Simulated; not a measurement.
# Rb2MoNaTe6, a composed functional: a self-consistent calculation at fixed positions

Program: an electronic-structure code (development build), plane waves with its own PAW datasets. The cell is a known structure type with other elements put in, at an estimated volume. It was generated, and needn't be a real material.

## Input

Lengths are in Å, energies in eV and positions fractional. Keys for the starting density, mixing and convergence are left out.

```yaml
crystal:
  lattice:
    - [0.0, 5.1850078, 5.1850078]
    - [5.1850078, 0.0, 5.1850078]
    - [5.1850078, 5.1850078, 0.0]
  atoms:
    - { symbol: Rb, position: [0.25, 0.25, 0.25] }
    - { symbol: Rb, position: [0.75, 0.75, 0.75] }
    - { symbol: Mo, position: [0.0, 0.0, 0.0] }
    - { symbol: Na, position: [0.5, 0.5, 0.5] }
    - { symbol: Te, position: [0.765, 0.235, 0.235] }
    - { symbol: Te, position: [0.235, 0.765, 0.235] }
    - { symbol: Te, position: [0.235, 0.765, 0.765] }
    - { symbol: Te, position: [0.765, 0.235, 0.765] }
    - { symbol: Te, position: [0.235, 0.235, 0.765] }
    - { symbol: Te, position: [0.765, 0.765, 0.235] }
kpoints:
  mp_grid: { grid: [3, 3, 3], shift: [0.0, 0.0, 0.0] }
magnetization:
  spin_polarized: false
scf:
  occupations: { method: fermi_dirac }
  lower_state_search: "off"
hamiltonian:
  pseudopotentials: { kind: paw }
  xc: { exchange: rpbe, correlation: pbe }
basis:
  ecutwfc: 420
```

## Result

- Free energy: -54930.8543 eV per cell, -5493.0854 eV per atom (its zero depends on the PAW datasets)
- Energy extrapolated to zero smearing: -54930.6434 eV per cell
- Valence electrons: 137
- k-points at the start of the run: 4
- Spin: not polarised

Electrons near each atom are the smooth valence density's integral over a sphere (radii in Å: Rb 1.40, Mo 1.40, Na 1.40, Te 1.40). The spheres may overlap, only waves up to 11 Å⁻¹ are summed, and the values aren't ionic charges.

| Atom | Electrons |
|---|---|
| Rb 1 | 7.50 |
| Rb 2 | 7.50 |
| Mo 3 | 13.62 |
| Na 4 | 8.67 |
| Te 5 | 14.26 |
| Te 6 | 14.26 |
| Te 7 | 14.26 |
| Te 8 | 14.26 |
| Te 9 | 14.26 |
| Te 10 | 14.26 |

Long-wave Fourier components of the smooth valence density, as its integral over the cell times exp(-iG·r), in electrons:

| h k l | d, Å | Re | Im |
|---|---|---|---|
| 0 0 1 | 5.987 | 11.4 | 0.00 |
| 0 1 0 | 5.987 | 11.4 | 0.00 |
| 1 0 0 | 5.987 | 11.4 | 0.00 |
| 1 1 1 | 5.987 | 11.4 | 0.00 |
| 0 1 1 | 5.185 | 32.5 | 0.00 |
| 1 0 1 | 5.185 | 32.5 | 0.00 |
| 1 1 0 | 5.185 | 32.5 | 0.00 |
| 0 1 -1 | 3.666 | 5.58 | 0.00 |
| 1 0 -1 | 3.666 | 5.58 | 0.00 |
| 1 1 2 | 3.666 | 5.58 | 0.00 |
| 1 2 1 | 3.666 | 5.58 | 0.00 |
| 1 -1 0 | 3.666 | 5.58 | 0.00 |
| 2 1 1 | 3.666 | 5.58 | 0.00 |
| 0 1 2 | 3.127 | -0.31 | 0.00 |

This state isn't known to be the ground state.
